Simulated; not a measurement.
# Ge6NaAuCs2, r2SCAN: a self-consistent calculation at fixed positions

Program: an electronic-structure code (development build), plane waves with its own PAW datasets. The cell is a known structure type with other elements put in, at an estimated volume. It was generated, and needn't be a real material.

## Input

Lengths are in Å, energies in eV and positions fractional. Keys for the starting density, mixing and convergence are left out.

```yaml
crystal:
  lattice:
    - [0.0, 4.731231, 4.731231]
    - [4.731231, 0.0, 4.731231]
    - [4.731231, 4.731231, 0.0]
  atoms:
    - { symbol: Ge, position: [0.76, 0.24, 0.24] }
    - { symbol: Ge, position: [0.24, 0.76, 0.24] }
    - { symbol: Ge, position: [0.24, 0.76, 0.76] }
    - { symbol: Ge, position: [0.76, 0.24, 0.76] }
    - { symbol: Ge, position: [0.24, 0.24, 0.76] }
    - { symbol: Ge, position: [0.76, 0.76, 0.24] }
    - { symbol: Na, position: [0.5, 0.5, 0.5] }
    - { symbol: Au, position: [0.0, 0.0, 0.0] }
    - { symbol: Cs, position: [0.25, 0.25, 0.25] }
    - { symbol: Cs, position: [0.75, 0.75, 0.75] }
kpoints:
  mp_grid: { grid: [4, 4, 4], shift: [0.0, 0.0, 0.0] }
magnetization:
  spin_polarized: false
scf:
  occupations: { method: gaussian, width: 0.0182 }
  lower_state_search: "off"
hamiltonian:
  pseudopotentials: { kind: paw }
  xc: r2scan
basis:
  ecutwfc: 500
```

## Result

- Free energy: -51830.7899 eV per cell, -5183.0790 eV per atom (its zero depends on the PAW datasets)
- Energy extrapolated to zero smearing: -51830.7880 eV per cell
- Valence electrons: 130
- k-points at the start of the run: 8
- Spin: not polarised

Electrons near each atom are the smooth valence density's integral over a sphere (radii in Å: Ge 1.40, Na 1.40, Au 1.40, Cs 1.40). The spheres may overlap, only waves up to 11 Å⁻¹ are summed, and the values aren't ionic charges.

| Atom | Electrons |
|---|---|
| Ge 1 | 13.03 |
| Ge 2 | 13.03 |
| Ge 3 | 13.03 |
| Ge 4 | 13.03 |
| Ge 5 | 13.03 |
| Ge 6 | 13.03 |
| Na 7 | 9.01 |
| Au 8 | 18.93 |
| Cs 9 | 6.86 |
| Cs 10 | 6.86 |

Long-wave Fourier components of the smooth valence density, as its integral over the cell times exp(-iG·r), in electrons:

| h k l | d, Å | Re | Im |
|---|---|---|---|
| 0 0 1 | 5.463 | 12.7 | 0.00 |
| 0 1 0 | 5.463 | 12.7 | 0.00 |
| 1 0 0 | 5.463 | 12.7 | 0.00 |
| 1 1 1 | 5.463 | 12.7 | 0.00 |
| 0 1 1 | 4.731 | 35.6 | 0.00 |
| 1 0 1 | 4.731 | 35.6 | 0.00 |
| 1 1 0 | 4.731 | 35.6 | 0.00 |
| 0 1 -1 | 3.345 | 6.78 | 0.00 |
| 1 0 -1 | 3.345 | 6.78 | 0.00 |
| 1 1 2 | 3.345 | 6.78 | 0.00 |
| 1 2 1 | 3.345 | 6.78 | 0.00 |
| 1 -1 0 | 3.345 | 6.78 | 0.00 |
| 2 1 1 | 3.345 | 6.78 | 0.00 |
| 0 1 2 | 2.853 | 3.60 | 0.00 |

This state isn't known to be the ground state.
